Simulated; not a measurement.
# Ga3Tm, a composed functional: a self-consistent calculation at fixed positions

Program: an electronic-structure code (development build), plane waves with its own PAW datasets. The cell is a known structure type with other elements put in, then strained and with its atoms displaced. It was generated, and needn't be a real material.

## Input

Lengths are in Å, energies in eV and positions fractional. Keys for the starting density, mixing and convergence are left out.

```yaml
crystal:
  lattice:
    - [4.100979, 0.007583, 0.012143]
    - [0.007583, 4.091543, -0.002064]
    - [0.012143, -0.002064, 4.086664]
  atoms:
    - { symbol: Ga, position: [0.965887, 0.545828, 0.482515] }
    - { symbol: Ga, position: [0.55701, 0.054874, 0.508442] }
    - { symbol: Ga, position: [0.496379, 0.521593, 0.925602] }
    - { symbol: Tm, position: [0.961826, 0.945511, 0.00327] }
kpoints:
  mp_grid: { grid: [5, 5, 5], shift: [0.5, 0.0, 0.0] }
magnetization:
  spin_polarized: false
scf:
  occupations: { method: fermi_dirac }
  lower_state_search: standard
hamiltonian:
  pseudopotentials: { kind: paw }
  xc: { exchange: r2scan, correlation: pbesol }
basis:
  ecutwfc: 500
```

## Result

- Free energy: -24319.9549 eV per cell, -6079.9887 eV per atom (its zero depends on the PAW datasets)
- Energy extrapolated to zero smearing: -24319.8249 eV per cell
- Valence electrons: 62
- k-points at the start of the run: 63
- Spin: not polarised

Electrons near each atom are the smooth valence density's integral over a sphere (radii in Å: Ga 1.40, Tm 1.40). The spheres may overlap, only waves up to 11 Å⁻¹ are summed, and the values aren't ionic charges.

| Atom | Electrons |
|---|---|
| Ga 1 | 12.33 |
| Ga 2 | 12.29 |
| Ga 3 | 12.24 |
| Tm 4 | 21.30 |

Long-wave Fourier components of the smooth valence density, as its integral over the cell times exp(-iG·r), in electrons:

| h k l | d, Å | Re | Im |
|---|---|---|---|
| 1 0 0 | 4.101 | 7.79 | 10.1 |
| 0 1 0 | 4.091 | 6.71 | 7.09 |
| 0 0 1 | 4.087 | 6.85 | 3.74 |
| 1 0 1 | 2.903 | 6.87 | -7.28 |
| 1 1 0 | 2.902 | 5.98 | 14.0 |
| 0 1 -1 | 2.893 | 6.71 | 9.67 |
| 1 -1 0 | 2.891 | 7.35 | -4.34 |
| 0 1 1 | 2.890 | 6.71 | 3.87 |
| 1 0 -1 | 2.886 | 6.42 | 4.21 |
| 1 1 1 | 2.370 | 32.2 | 4.71 |
| 1 -1 1 | 2.366 | 33.9 | 6.95 |
| 1 1 -1 | 2.362 | 31.5 | -2.94 |
| 1 -1 -1 | 2.355 | 35.7 | -0.18 |
| 2 0 0 | 2.050 | 29.3 | 4.11 |

This state isn't known to be the ground state.
